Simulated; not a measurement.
# KAuSn3, r2SCAN: a self-consistent calculation at fixed positions

Program: an electronic-structure code (development build), plane waves with its own PAW datasets. The cell is a known structure type with other elements put in, then strained and with its atoms displaced. It was generated, and needn't be a real material.

## Input

Lengths are in Å, energies in eV and positions fractional. Keys for the starting density, mixing and convergence are left out.

```yaml
crystal:
  lattice:
    - [-0.044098, 4.916377, 0.041833]
    - [4.741267, -0.044098, -0.000254]
    - [2.348867, 2.389636, -5.410587]
  atoms:
    - { symbol: K, position: [0.014826, 0.026305, 0.011199] }
    - { symbol: Au, position: [0.413144, 0.356869, 0.250192] }
    - { symbol: Sn, position: [0.601557, 0.610646, 0.810213] }
    - { symbol: Sn, position: [0.259147, 0.716883, 0.517358] }
    - { symbol: Sn, position: [0.769918, 0.184016, 0.531155] }
kpoints:
  mp_grid: { grid: [4, 4, 4], shift: [0.0, 0.0, 0.0] }
magnetization:
  spin_polarized: false
scf:
  occupations: { method: cold, width: 0.0721 }
  lower_state_search: "off"
hamiltonian:
  pseudopotentials: { kind: paw }
  xc: r2scan
basis:
  ecutwfc: 500
```

## Result

- Free energy: -32822.1888 eV per cell, -6564.4378 eV per atom (its zero depends on the PAW datasets)
- Energy extrapolated to zero smearing: -32822.1881 eV per cell
- Valence electrons: 70
- k-points at the start of the run: 36
- Spin: not polarised

Electrons near each atom are the smooth valence density's integral over a sphere (radii in Å: K 1.40, Au 1.40, Sn 1.40). The spheres may overlap, only waves up to 11 Å⁻¹ are summed, and the values aren't ionic charges.

| Atom | Electrons |
|---|---|
| K 1 | 7.88 |
| Au 2 | 18.06 |
| Sn 3 | 12.58 |
| Sn 4 | 12.28 |
| Sn 5 | 12.34 |

Long-wave Fourier components of the smooth valence density, as its integral over the cell times exp(-iG·r), in electrons:

| h k l | d, Å | Re | Im |
|---|---|---|---|
| 0 0 1 | 5.431 | -11.3 | -2.58 |
| 1 0 0 | 4.507 | -14.3 | -2.18 |
| 1 0 1 | 4.450 | -12.0 | 6.67 |
| 0 1 0 | 4.345 | -8.94 | -5.43 |
| 0 1 1 | 4.345 | -15.9 | 2.58 |
| 1 -1 0 | 3.444 | 10.3 | 3.48 |
| 1 1 1 | 3.381 | 8.96 | -5.89 |
| 1 0 -1 | 2.939 | 13.1 | -2.20 |
| 1 -1 -1 | 2.924 | 27.5 | 0.26 |
| 1 -1 1 | 2.893 | 16.5 | -11.3 |
| 1 0 2 | 2.892 | 17.6 | -3.75 |
| 1 1 0 | 2.886 | 23.2 | 5.75 |
| 0 1 -1 | 2.877 | 14.1 | -1.04 |
| 0 1 2 | 2.877 | 12.9 | -0.46 |

This state isn't known to be the ground state.
